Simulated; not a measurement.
# Sr2V2O6, r2SCAN: a self-consistent calculation at fixed positions

Program: an electronic-structure code (development build), plane waves with its own PAW datasets. The cell matches entry 1512118 of the Crystallography Open Database, at 1.026 times its volume per atom.

## Input

Lengths are in Å, energies in eV and positions fractional. Keys for the starting density, mixing and convergence are left out.

```yaml
crystal:
  lattice:
    - [7.75051412, 0.0, 0.0]
    - [0.0, 3.87525706, 0.0]
    - [0.0, 0.0, 3.87525706]
  atoms:
    - { symbol: Sr, position: [0.0, 0.0, 0.0] }
    - { symbol: Sr, position: [0.5, 0.0, 0.0] }
    - { symbol: V, position: [0.25, 0.5, 0.5], spin: 2.0 }
    - { symbol: V, position: [0.75, 0.5, 0.5], spin: -2.0 }
    - { symbol: O, position: [0.25, 0.0, 0.5] }
    - { symbol: O, position: [0.75, 0.0, 0.5] }
    - { symbol: O, position: [0.0, 0.5, 0.5] }
    - { symbol: O, position: [0.5, 0.5, 0.5] }
    - { symbol: O, position: [0.25, 0.5, 0.0] }
    - { symbol: O, position: [0.75, 0.5, 0.0] }
kpoints:
  mp_grid: { grid: [3, 5, 5], shift: [0.5, 0.5, 0.5] }
magnetization:
  spin_polarized: true
scf:
  occupations: { method: gaussian, width: 0.019 }
hamiltonian:
  pseudopotentials: { kind: paw }
  xc: r2scan
basis:
  ecutwfc: 500
```

## Result

- Free energy: -16370.5968 eV per cell, -1637.0597 eV per atom (its zero depends on the PAW datasets)
- Energy extrapolated to zero smearing: -16370.5959 eV per cell
- Valence electrons: 82
- k-points at the start of the run: 12
- Spin: collinear
- Total spin moment of the cell: about 0.0 μB

Electrons near each atom are the smooth valence density's integral over a sphere (radii in Å: Sr 1.40, V 1.40, O 0.95). The spheres may overlap, only waves up to 11 Å⁻¹ are summed, and the values aren't ionic charges. The spin moments are the program's own, from other spheres that don't overlap.

| Atom | Electrons | Spin moment, μB |
|---|---|---|
| Sr 1 | 8.05 | 0.00 |
| Sr 2 | 8.05 | 0.00 |
| V 3 | 13.29 | 0.70 |
| V 4 | 13.29 | -0.70 |
| O 5 | 5.75 | -0.05 |
| O 6 | 5.75 | 0.05 |
| O 7 | 5.76 | 0.00 |
| O 8 | 5.76 | 0.00 |
| O 9 | 5.75 | -0.05 |
| O 10 | 5.75 | 0.05 |

Long-wave Fourier components of the smooth valence density, as its integral over the cell times exp(-iG·r), in electrons:

| h k l | d, Å | Re | Im |
|---|---|---|---|
| 0 0 1 | 3.875 | -17.3 | 0.00 |
| 0 1 0 | 3.875 | -17.3 | 0.00 |
| 2 0 0 | 3.875 | -17.2 | 0.00 |
| 0 1 1 | 2.740 | 15.0 | 0.00 |
| 0 1 -1 | 2.740 | 15.0 | 0.00 |
| 2 0 1 | 2.740 | 15.0 | 0.00 |
| 2 0 -1 | 2.740 | 15.0 | 0.00 |
| 2 1 0 | 2.740 | 15.0 | 0.00 |
| 2 -1 0 | 2.740 | 15.0 | 0.00 |
| 2 1 1 | 2.237 | 14.3 | 0.00 |
| 2 1 -1 | 2.237 | 14.3 | 0.00 |
| 2 -1 1 | 2.237 | 14.3 | 0.00 |
| 2 -1 -1 | 2.237 | 14.3 | 0.00 |
| 0 0 2 | 1.938 | 32.5 | 0.00 |

This state isn't known to be the ground state.
